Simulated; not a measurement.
# I2Ba2H2, a composed functional: a self-consistent calculation at fixed positions

Program: an electronic-structure code (development build), plane waves with its own PAW datasets. The cell is strained, with displaced atoms. It was generated, and needn't be a real material.

## Input

Lengths are in Å, energies in eV and positions fractional. Keys for the starting density, mixing and convergence are left out.

```yaml
crystal:
  lattice:
    - [4.726, -0.001804, 0.004121]
    - [-0.001804, 4.745511, -0.007189]
    - [0.006775, -0.011817, 7.76483]
  atoms:
    - { symbol: I, position: [0.228463, 0.312609, 0.615904] }
    - { symbol: I, position: [0.831617, 0.765694, 0.354894] }
    - { symbol: Ba, position: [0.253619, 0.226259, 0.182886] }
    - { symbol: Ba, position: [0.722742, 0.723656, 0.815461] }
    - { symbol: H, position: [0.708644, 0.331267, 0.005503] }
    - { symbol: H, position: [0.3664, 0.71959, 0.044228] }
kpoints:
  mp_grid: { grid: [4, 4, 3], shift: [0.5, 0.0, 0.5] }
magnetization:
  spin_polarized: false
scf:
  occupations: { method: cold, width: 0.0455 }
  lower_state_search: "off"
hamiltonian:
  pseudopotentials: { kind: paw }
  xc: { exchange: { pbe: 0.74, rpbe: 0.26 }, correlation: lda }
basis:
  ecutwfc: 420
```

## Result

- Free energy: -27224.2213 eV per cell, -4537.3702 eV per atom (its zero depends on the PAW datasets)
- Energy extrapolated to zero smearing: -27224.2213 eV per cell
- Valence electrons: 56
- k-points at the start of the run: 24
- Spin: not polarised

Electrons near each atom are the smooth valence density's integral over a sphere (radii in Å: I 1.40, Ba 1.40, H 0.66). The spheres may overlap, only waves up to 11 Å⁻¹ are summed, and the values aren't ionic charges.

| Atom | Electrons |
|---|---|
| I 1 | 15.22 |
| I 2 | 15.23 |
| Ba 3 | 7.37 |
| Ba 4 | 7.37 |
| H 5 | 0.68 |
| H 6 | 0.68 |

Long-wave Fourier components of the smooth valence density, as its integral over the cell times exp(-iG·r), in electrons:

| h k l | d, Å | Re | Im |
|---|---|---|---|
| 0 0 1 | 7.765 | -12.6 | -2.30 |
| 0 1 0 | 4.745 | -4.69 | 1.08 |
| 1 0 0 | 4.726 | 6.34 | -1.47 |
| 0 1 -1 | 4.055 | -6.33 | 6.68 |
| 0 1 1 | 4.044 | 10.6 | -4.67 |
| 1 0 1 | 4.040 | 0.88 | -1.56 |
| 1 0 -1 | 4.034 | -13.7 | 7.04 |
| 0 0 2 | 3.882 | -6.64 | -1.02 |
| 1 -1 0 | 3.350 | 26.7 | 0.57 |
| 1 1 0 | 3.347 | -26.1 | 6.66 |
| 1 -1 1 | 3.080 | -18.1 | -2.84 |
| 1 1 -1 | 3.075 | 8.02 | -6.89 |
| 1 1 1 | 3.073 | 14.9 | -7.03 |
| 1 -1 -1 | 3.072 | -3.64 | -0.19 |

This state isn't known to be the ground state.
